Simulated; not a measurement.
# Co8Pt16Cr8, RPBE: a self-consistent calculation at fixed positions

Program: an electronic-structure code (development build), plane waves with its own PAW datasets. The cell is strained, with displaced atoms. It was generated, and needn't be a real material.

## Input

Lengths are in Å, energies in eV and positions fractional. Keys for the starting density, mixing and convergence are left out.

```yaml
crystal:
  lattice:
    - [7.440128, -0.175745, 0.099425]
    - [-3.895809, 7.779797, 0.012531]
    - [3.817589, -0.026819, 7.550417]
  atoms:
    - { symbol: Co, position: [0.133078, 0.241973, 0.495004] }
    - { symbol: Co, position: [0.126658, 0.757905, 0.986867] }
    - { symbol: Co, position: [0.630429, 0.242285, 0.505099] }
    - { symbol: Co, position: [0.354775, 0.246934, 0.000506] }
    - { symbol: Co, position: [0.628348, 0.744262, 0.997481] }
    - { symbol: Co, position: [0.385575, 0.744533, 0.492289] }
    - { symbol: Co, position: [0.879331, 0.249672, 0.999893] }
    - { symbol: Co, position: [0.878984, 0.754652, 0.471669] }
    - { symbol: Pt, position: [0.009718, 0.247044, 0.25922] }
    - { symbol: Pt, position: [0.001782, 0.7444, 0.775281] }
    - { symbol: Pt, position: [0.478206, 0.240586, 0.253039] }
    - { symbol: Pt, position: [0.248559, 0.244214, 0.763539] }
    - { symbol: Pt, position: [0.499736, 0.750173, 0.768856] }
    - { symbol: Pt, position: [0.245611, 0.71987, 0.242589] }
    - { symbol: Pt, position: [0.751725, 0.257555, 0.746839] }
    - { symbol: Pt, position: [0.773274, 0.770682, 0.245385] }
    - { symbol: Pt, position: [0.135906, 0.002442, 0.241726] }
    - { symbol: Pt, position: [0.11903, 0.495999, 0.753281] }
    - { symbol: Pt, position: [0.628949, 0.016677, 0.254387] }
    - { symbol: Pt, position: [0.350493, 0.992341, 0.765113] }
    - { symbol: Pt, position: [0.621252, 0.493131, 0.764792] }
    - { symbol: Pt, position: [0.36841, 0.497353, 0.238989] }
    - { symbol: Pt, position: [0.870263, 0.988814, 0.742394] }
    - { symbol: Pt, position: [0.87416, 0.495686, 0.241204] }
    - { symbol: Cr, position: [0.98842, 0.990131, 0.010878] }
    - { symbol: Cr, position: [0.011902, 0.503179, 0.502077] }
    - { symbol: Cr, position: [0.523431, 0.007818, 0.007031] }
    - { symbol: Cr, position: [0.247661, 0.998622, 0.484888] }
    - { symbol: Cr, position: [0.501885, 0.505888, 0.496859] }
    - { symbol: Cr, position: [0.256183, 0.500647, 0.995501] }
    - { symbol: Cr, position: [0.772573, 0.011908, 0.508204] }
    - { symbol: Cr, position: [0.74198, 0.483026, 0.000401] }
kpoints:
  mp_grid: { grid: [3, 3, 3], shift: [0.5, 0.5, 0.5] }
magnetization:
  spin_polarized: false
scf:
  occupations: { method: fermi_dirac }
  lower_state_search: "off"
hamiltonian:
  pseudopotentials: { kind: paw }
  xc: rpbe
basis:
  ecutwfc: 420
```

## Result

- Free energy: -268691.9418 eV per cell, -8396.6232 eV per atom (its zero depends on the PAW datasets)
- Energy extrapolated to zero smearing: -268690.9232 eV per cell
- Valence electrons: 536
- k-points at the start of the run: 14
- Spin: not polarised

Electrons near each atom are the smooth valence density's integral over a sphere (radii in Å: Co 1.39, Pt 1.40, Cr 1.40). The spheres may overlap, only waves up to 11 Å⁻¹ are summed, and the values aren't ionic charges.

| Atom | Electrons |
|---|---|
| Co 1 | 17.00 |
| Co 2 | 17.13 |
| Co 3 | 16.79 |
| Co 4 | 17.07 |
| Co 5 | 16.99 |
| Co 6 | 16.71 |
| Co 7 | 16.89 |
| Co 8 | 16.87 |
| Pt 9 | 17.35 |
| Pt 10 | 17.36 |
| Pt 11 | 17.37 |
| Pt 12 | 17.24 |
| Pt 13 | 17.25 |
| Pt 14 | 17.31 |
| Pt 15 | 17.28 |
| Pt 16 | 17.34 |
| Pt 17 | 17.47 |
| Pt 18 | 17.27 |
| Pt 19 | 17.24 |
| Pt 20 | 17.28 |
| Pt 21 | 17.27 |
| Pt 22 | 17.39 |
| Pt 23 | 17.26 |
| Pt 24 | 17.21 |
| Cr 25 | 13.83 |
| Cr 26 | 13.56 |
| Cr 27 | 13.55 |
| Cr 28 | 13.53 |
| Cr 29 | 13.38 |
| Cr 30 | 13.77 |
| Cr 31 | 13.62 |
| Cr 32 | 13.67 |

Long-wave Fourier components of the smooth valence density, as its integral over the cell times exp(-iG·r), in electrons:

| h k l | d, Å | Re | Im |
|---|---|---|---|
| 0 1 0 | 7.685 | 1.53 | -3.55 |
| 0 0 1 | 7.498 | 11.0 | -4.24 |
| 1 -1 1 | 6.246 | 3.50 | -8.37 |
| 1 -1 0 | 6.166 | 5.90 | 2.11 |
| 1 0 1 | 6.089 | -4.41 | -3.90 |
| 1 0 0 | 5.951 | 6.87 | -4.75 |
| 0 1 1 | 5.413 | -4.85 | 1.53 |
| 0 1 -1 | 5.321 | -2.10 | 7.70 |
| 1 -2 1 | 4.147 | -9.03 | 2.27 |
| 1 -2 0 | 4.144 | 9.14 | -5.57 |
| 1 -1 2 | 4.064 | 11.5 | 8.22 |
| 1 0 2 | 4.040 | 3.78 | 5.27 |
| 1 1 1 | 4.010 | 5.26 | 4.75 |
| 1 -1 -1 | 3.999 | -0.09 | -0.43 |

This state isn't known to be the ground state.
